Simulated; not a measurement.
# Co2V4O12, PBE +U: a self-consistent calculation at fixed positions

Program: an electronic-structure code (development build), plane waves with its own PAW datasets. The cell matches entry 2002322 of the Crystallography Open Database, at 1.018 times its volume per atom.

## Input

Lengths are in Å, energies in eV and positions fractional. Keys for the starting density, mixing and convergence are left out.

```yaml
crystal:
  lattice:
    - [4.65569087, 1.76449477, 0.0]
    - [9.31138175, -3.52898954, 0.0]
    - [2.44838236, 0.0, -6.19970428]
  atoms:
    - { symbol: Co, position: [0.0, 0.0, 0.0], spin: 3.0 }
    - { symbol: Co, position: [0.0, 0.5, 0.0], spin: 3.0 }
    - { symbol: V, position: [0.8148, 0.3989, 0.6554], spin: 2.0 }
    - { symbol: V, position: [0.8148, 0.8989, 0.6554], spin: 2.0 }
    - { symbol: V, position: [0.2022, 0.0926, 0.3446], spin: 2.0 }
    - { symbol: V, position: [0.2022, 0.5926, 0.3446], spin: 2.0 }
    - { symbol: O, position: [0.673, 0.3175, 0.89], spin: 0.0 }
    - { symbol: O, position: [0.673, 0.8175, 0.89], spin: 0.0 }
    - { symbol: O, position: [0.365, 0.1635, 0.11], spin: 0.0 }
    - { symbol: O, position: [0.365, 0.6635, 0.11], spin: 0.0 }
    - { symbol: O, position: [0.978, 0.476, 0.723], spin: 0.0 }
    - { symbol: O, position: [0.978, 0.976, 0.723], spin: 0.0 }
    - { symbol: O, position: [0.048, 0.011, 0.277], spin: 0.0 }
    - { symbol: O, position: [0.048, 0.511, 0.277], spin: 0.0 }
    - { symbol: O, position: [0.708, 0.338, 0.436], spin: 0.0 }
    - { symbol: O, position: [0.708, 0.838, 0.436], spin: 0.0 }
    - { symbol: O, position: [0.324, 0.146, 0.564], spin: 0.0 }
    - { symbol: O, position: [0.324, 0.646, 0.564], spin: 0.0 }
kpoints:
  mp_grid: { grid: [6, 3, 3], shift: [0.0, 0.5, 0.5] }
magnetization:
  spin_polarized: true
scf:
  occupations: { method: fermi_dirac }
hamiltonian:
  pseudopotentials: { kind: paw }
  xc: pbe
  hubbard:
    projectors: all-electron-ortho-atomic
    sites:
      - { species: Co, l: d, u_eff: 1.14 }
      - { species: V, l: d, u_eff: 1.53 }
basis:
  ecutwfc: 420
```

## Result

- Free energy: -28709.4082 eV per cell, -1594.9671 eV per atom (its zero depends on the PAW datasets)
- Energy extrapolated to zero smearing: -28709.4069 eV per cell
- Valence electrons: 158
- k-points at the start of the run: 28
- Spin: collinear
- Total spin moment of the cell: about 6.0 μB

Electrons near each atom are the smooth valence density's integral over a sphere (radii in Å: Co 1.39, V 1.40, O 0.95). The spheres may overlap, only waves up to 11 Å⁻¹ are summed, and the values aren't ionic charges. The spin moments are the program's own, from other spheres that don't overlap.

| Atom | Electrons | Spin moment, μB |
|---|---|---|
| Co 1 | 16.26 | 2.46 |
| Co 2 | 16.26 | 2.46 |
| V 3 | 14.22 | 0.05 |
| V 4 | 14.22 | 0.05 |
| V 5 | 14.22 | 0.05 |
| V 6 | 14.22 | 0.05 |
| O 7 | 5.70 | 0.04 |
| O 8 | 5.70 | 0.04 |
| O 9 | 5.70 | 0.04 |
| O 10 | 5.70 | 0.04 |
| O 11 | 5.70 | 0.04 |
| O 12 | 5.70 | 0.04 |
| O 13 | 5.70 | 0.04 |
| O 14 | 5.70 | 0.04 |
| O 15 | 5.77 | 0.01 |
| O 16 | 5.77 | 0.01 |
| O 17 | 5.77 | 0.01 |
| O 18 | 5.77 | 0.01 |

Long-wave Fourier components of the smooth valence density, as its integral over the cell times exp(-iG·r), in electrons:

| h k l | d, Å | Re | Im |
|---|---|---|---|
| 0 0 1 | 6.200 | -1.52 | 0.00 |
| 1 2 1 | 4.386 | 27.6 | 0.00 |
| 1 2 0 | 4.330 | -5.92 | 0.00 |
| 0 2 0 | 3.268 | 38.5 | 0.16 |
| 1 0 0 | 3.268 | 38.5 | -0.16 |
| 1 2 2 | 3.121 | 56.6 | 0.00 |
| 0 0 2 | 3.100 | 11.4 | 0.00 |
| 0 2 1 | 3.072 | -18.6 | -3.08 |
| 1 0 1 | 3.072 | -18.6 | 3.08 |
| 1 2 -1 | 3.061 | 63.0 | 0.00 |
| 0 2 -1 | 2.739 | 43.3 | 1.16 |
| 1 0 -1 | 2.739 | 43.3 | -1.16 |
| 0 2 2 | 2.423 | 2.08 | -3.05 |
| 1 0 2 | 2.423 | 2.08 | 3.05 |

This state isn't known to be the ground state.
